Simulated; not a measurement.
# Sb2, r2SCAN: a self-consistent calculation at fixed positions

Program: an electronic-structure code (development build), plane waves with its own PAW datasets. The system is an isolated atom, molecule or cluster in a periodic box.

## Input

Lengths are in Å, energies in eV and positions fractional. Keys for the starting density, mixing and convergence are left out.

```yaml
crystal:
  lattice:
    - [11.419468, 0.0, 0.0]
    - [0.0, 10.366289, 0.0]
    - [0.0, 0.0, 11.256315]
  atoms:
    - { symbol: Sb, position: [0.996037, 0.634468, 0.19969] }
    - { symbol: Sb, position: [0.26465, 0.67177, 0.112995] }
kpoints:
  mp_grid: { grid: [1, 1, 1], shift: [0.0, 0.0, 0.0] }
magnetization:
  spin_polarized: false
scf:
  occupations: { method: methfessel_paxton, width: 0.0417 }
  lower_state_search: "off"
hamiltonian:
  pseudopotentials: { kind: paw }
  xc: r2scan
basis:
  ecutwfc: 500
```

## Result

- Free energy: -12993.6264 eV per cell, -6496.8132 eV per atom (its zero depends on the PAW datasets)
- Energy extrapolated to zero smearing: -12993.6264 eV per cell
- Valence electrons: 30
- k-points at the start of the run: 1
- Spin: not polarised

Electrons near each atom are the smooth valence density's integral over a sphere (radii in Å: Sb 1.40). The spheres may overlap, only waves up to 11 Å⁻¹ are summed, and the values aren't ionic charges.

| Atom | Electrons |
|---|---|
| Sb 1 | 12.76 |
| Sb 2 | 12.76 |

Long-wave Fourier components of the smooth valence density, as its integral over the cell times exp(-iG·r), in electrons:

| h k l | d, Å | Re | Im |
|---|---|---|---|
| 1 0 0 | 11.419 | 13.1 | -14.0 |
| 0 0 1 | 11.256 | 15.3 | -22.9 |
| 0 1 0 | 10.366 | -16.1 | 23.1 |
| 1 0 1 | 8.017 | -5.25 | -22.4 |
| 1 0 -1 | 8.017 | 12.0 | 1.98 |
| 1 1 0 | 7.676 | 3.26 | 15.3 |
| 1 -1 0 | 7.676 | -20.1 | -2.89 |
| 0 1 1 | 7.625 | 9.75 | 24.9 |
| 0 1 -1 | 7.625 | -25.0 | -0.51 |
| 1 1 1 | 6.341 | 18.6 | 7.40 |
| 1 1 -1 | 6.341 | -6.10 | 6.26 |
| 1 -1 1 | 6.341 | -15.6 | 17.3 |
| 1 -1 -1 | 6.341 | -6.08 | -12.7 |
| 2 0 0 | 5.710 | 0.18 | 2.64 |

This state isn't known to be the ground state.
